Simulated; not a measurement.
# Ge4Gd4Ni4, PBE: a self-consistent calculation at fixed positions

Program: an electronic-structure code (development build), plane waves with its own PAW datasets. The cell is a known structure type with other elements put in, then strained and with its atoms displaced. It was generated, and needn't be a real material.

## Input

Lengths are in Å, energies in eV and positions fractional. Keys for the starting density, mixing and convergence are left out.

```yaml
crystal:
  lattice:
    - [7.104733, -0.047381, 0.038802]
    - [-0.029331, 4.345099, 0.027898]
    - [0.041193, 0.047844, 7.602303]
  atoms:
    - { symbol: Ge, position: [0.254843, 0.285366, 0.395326] }
    - { symbol: Ge, position: [0.225786, 0.765165, 0.893804] }
    - { symbol: Ge, position: [0.801355, 0.274753, 0.068542] }
    - { symbol: Ge, position: [0.683204, 0.680845, 0.578593] }
    - { symbol: Gd, position: [0.970003, 0.288419, 0.703197] }
    - { symbol: Gd, position: [0.4734, 0.731862, 0.233219] }
    - { symbol: Gd, position: [0.505519, 0.265515, 0.826868] }
    - { symbol: Gd, position: [0.042348, 0.705939, 0.30744] }
    - { symbol: Ni, position: [0.181427, 0.259881, 0.095435] }
    - { symbol: Ni, position: [0.297507, 0.756153, 0.59718] }
    - { symbol: Ni, position: [0.680124, 0.276512, 0.437317] }
    - { symbol: Ni, position: [0.803433, 0.746551, 0.932691] }
kpoints:
  mp_grid: { grid: [3, 4, 3], shift: [0.5, 0.5, 0.0] }
magnetization:
  spin_polarized: false
scf:
  occupations: { method: fermi_dirac }
  lower_state_search: "off"
hamiltonian:
  pseudopotentials: { kind: paw }
  xc: pbe
basis:
  ecutwfc: 420
```

## Result

- Free energy: -77845.2013 eV per cell, -6487.1001 eV per atom (its zero depends on the PAW datasets)
- Energy extrapolated to zero smearing: -77843.5705 eV per cell
- Valence electrons: 200
- k-points at the start of the run: 18
- Spin: not polarised

Electrons near each atom are the smooth valence density's integral over a sphere (radii in Å: Ge 1.40, Gd 1.40, Ni 1.38). The spheres may overlap, only waves up to 11 Å⁻¹ are summed, and the values aren't ionic charges.

| Atom | Electrons |
|---|---|
| Ge 1 | 13.28 |
| Ge 2 | 13.05 |
| Ge 3 | 13.08 |
| Ge 4 | 13.28 |
| Gd 5 | 15.88 |
| Gd 6 | 15.94 |
| Gd 7 | 15.91 |
| Gd 8 | 16.04 |
| Ni 9 | 17.64 |
| Ni 10 | 17.61 |
| Ni 11 | 17.71 |
| Ni 12 | 17.58 |

Long-wave Fourier components of the smooth valence density, as its integral over the cell times exp(-iG·r), in electrons:

| h k l | d, Å | Re | Im |
|---|---|---|---|
| 0 0 1 | 7.601 | -1.00 | 0.02 |
| 1 0 0 | 7.104 | 0.27 | -5.24 |
| 1 0 1 | 5.219 | 3.30 | -0.01 |
| 1 0 -1 | 5.162 | 22.6 | 4.80 |
| 0 1 0 | 4.345 | -21.3 | -0.62 |
| 0 0 2 | 3.801 | 10.4 | 6.67 |
| 0 1 1 | 3.793 | 2.27 | -1.02 |
| 0 1 -1 | 3.751 | 12.6 | -7.04 |
| 1 -1 0 | 3.729 | -10.8 | -1.09 |
| 1 1 0 | 3.684 | 7.44 | -11.1 |
| 2 0 0 | 3.552 | -34.2 | -7.70 |
| 1 0 2 | 3.367 | -7.16 | 11.3 |
| 1 -1 -1 | 3.355 | 7.89 | 6.09 |
| 1 -1 1 | 3.341 | 21.2 | -6.04 |

This state isn't known to be the ground state.
